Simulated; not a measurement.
# Cs2FeF6Na, a composed functional: a self-consistent calculation at fixed positions

Program: an electronic-structure code (development build), plane waves with its own PAW datasets. The cell is strained, with displaced atoms. It was generated, and needn't be a real material.

## Input

Lengths are in Å, energies in eV and positions fractional. Keys for the starting density, mixing and convergence are left out.

```yaml
crystal:
  lattice:
    - [-0.039359, 4.311687, 4.456282]
    - [4.368911, -0.034196, 4.451119]
    - [4.35032, 4.287933, -0.015606]
  atoms:
    - { symbol: Cs, position: [0.234492, 0.268469, 0.232679] }
    - { symbol: Cs, position: [0.751615, 0.746444, 0.74713] }
    - { symbol: Fe, position: [0.998366, 0.01502, 0.982833] }
    - { symbol: F, position: [0.788082, 0.225653, 0.224751] }
    - { symbol: F, position: [0.210761, 0.783638, 0.226743] }
    - { symbol: F, position: [0.20078, 0.793973, 0.776276] }
    - { symbol: F, position: [0.759615, 0.218826, 0.786982] }
    - { symbol: F, position: [0.211967, 0.217114, 0.785574] }
    - { symbol: F, position: [0.778931, 0.78219, 0.210181] }
    - { symbol: Na, position: [0.501847, 0.50325, 0.485739] }
kpoints:
  mp_grid: { grid: [2, 2, 2], shift: [0, 0, 0] }
magnetization:
  spin_polarized: false
scf:
  occupations: { method: gaussian, width: 0.051 }
hamiltonian:
  pseudopotentials: { kind: paw }
  xc:
    exchange: pbe
    correlation: pbe
    exx: { coeff: 0.151, omega: 0.266 }
basis:
  ecutwfc: 420
```

## Result

The hybrid ran on the mesh above. Its free energy and density were then corrected to a 4×4×4 mesh, by adding the change that a PBE run showed between the two meshes.

- Free energy: -22170.3763 eV per cell, -2217.0376 eV per atom (its zero depends on the PAW datasets)
- Valence electrons: 85
- k-points at the start of the run: 8
- Spin: not polarised

Electrons near each atom are the smooth valence density's integral over a sphere (radii in Å: Cs 1.40, Fe 1.40, F 0.96, Na 1.40). The spheres may overlap, only waves up to 11 Å⁻¹ are summed, and the values aren't ionic charges.

| Atom | Electrons |
|---|---|
| Cs 1 | 6.72 |
| Cs 2 | 6.72 |
| Fe 3 | 16.37 |
| F 4 | 6.71 |
| F 5 | 6.71 |
| F 6 | 6.73 |
| F 7 | 6.73 |
| F 8 | 6.73 |
| F 9 | 6.70 |
| Na 10 | 8.22 |

Long-wave Fourier components of the smooth valence density, as the integral over the cell of the density times exp(-iG·r), in electrons:

| h k l | d, Å | Re | Im |
|---|---|---|---|
| 1 0 0 | 5.090 | 14.9 | 0.69 |
| 0 1 0 | 5.082 | 13.2 | -1.24 |
| 0 0 1 | 5.052 | 14.1 | 0.65 |
| 1 1 1 | 5.028 | 11.0 | -0.01 |
| 1 1 0 | 4.462 | 23.8 | -0.93 |
| 0 1 1 | 4.379 | 23.8 | 0.85 |
| 1 0 1 | 4.317 | 23.6 | 1.37 |
| 1 0 -1 | 3.133 | 15.4 | -0.95 |
| 1 2 1 | 3.118 | 14.7 | 0.42 |
| 0 1 -1 | 3.106 | 14.9 | -4.66 |
| 2 1 1 | 3.099 | 14.4 | -0.80 |
| 1 -1 0 | 3.095 | 15.2 | 0.09 |
| 1 1 2 | 3.054 | 13.8 | 4.25 |
| 2 1 0 | 2.683 | 2.33 | -0.65 |

This state isn't known to be the ground state. Spin polarisation was switched off, and a magnetic state may lie much lower.
